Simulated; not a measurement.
# Sn4C3, r2SCAN: a self-consistent calculation at fixed positions

Program: an electronic-structure code (development build), plane waves with its own PAW datasets. The cell is a known structure type with other elements put in, at an estimated volume. It was generated, and needn't be a real material.

## Input

Lengths are in Å, energies in eV and positions fractional. Keys for the starting density, mixing and convergence are left out.

```yaml
crystal:
  lattice:
    - [0.0, -1.978562, 3.338558]
    - [0.758432, -1.827416, -3.338558]
    - [9.928761, 0.0, 0.0]
  atoms:
    - { symbol: Sn, position: [0.295, 0.59, 0.115] }
    - { symbol: C, position: [0.219, 0.438, 0.343] }
    - { symbol: Sn, position: [0.871, 0.742, 0.387] }
    - { symbol: Sn, position: [0.704, 0.408, 0.888] }
    - { symbol: C, position: [0.783, 0.566, 0.651] }
    - { symbol: C, position: [0.0, 0.0, 0.0] }
    - { symbol: Sn, position: [0.131, 0.262, 0.607] }
kpoints:
  mp_grid: { grid: [5, 6, 2], shift: [0.0, 0.0, 0.5] }
magnetization:
  spin_polarized: false
scf:
  occupations: { method: fermi_dirac }
  lower_state_search: "off"
hamiltonian:
  pseudopotentials: { kind: paw }
  xc: r2scan
basis:
  ecutwfc: 500
```

## Result

- Free energy: -24899.7075 eV per cell, -3557.1011 eV per atom (its zero depends on the PAW datasets)
- Energy extrapolated to zero smearing: -24899.6553 eV per cell
- Valence electrons: 68
- k-points at the start of the run: 30
- Spin: not polarised

Electrons near each atom are the smooth valence density's integral over a sphere (radii in Å: Sn 1.40, C 1.06). The spheres may overlap, only waves up to 11 Å⁻¹ are summed, and the values aren't ionic charges.

| Atom | Electrons |
|---|---|
| Sn 1 | 12.29 |
| C 2 | 3.69 |
| Sn 3 | 12.36 |
| Sn 4 | 12.25 |
| C 5 | 3.65 |
| C 6 | 3.47 |
| Sn 7 | 12.35 |

Long-wave Fourier components of the smooth valence density, as its integral over the cell times exp(-iG·r), in electrons:

| h k l | d, Å | Re | Im |
|---|---|---|---|
| 0 0 1 | 9.673 | -0.85 | -0.65 |
| 0 0 2 | 4.836 | 8.26 | 0.01 |
| 0 1 1 | 3.339 | 10.8 | 0.10 |
| 1 -1 0 | 3.339 | 10.8 | 0.10 |
| 1 0 0 | 3.339 | 10.8 | -0.10 |
| 0 1 0 | 3.274 | -18.0 | -0.01 |
| 1 0 1 | 3.274 | -18.0 | 0.01 |
| 1 -1 -1 | 3.274 | -18.0 | -0.01 |
| 0 0 3 | 3.224 | 6.59 | 1.01 |
| 0 1 2 | 3.050 | -3.71 | -0.41 |
| 1 0 -1 | 3.050 | -3.71 | 0.41 |
| 1 -1 1 | 3.050 | -3.71 | -0.41 |
| 0 1 -1 | 2.908 | -18.7 | -0.08 |
| 1 0 2 | 2.908 | -18.7 | 0.08 |

This state isn't known to be the ground state.
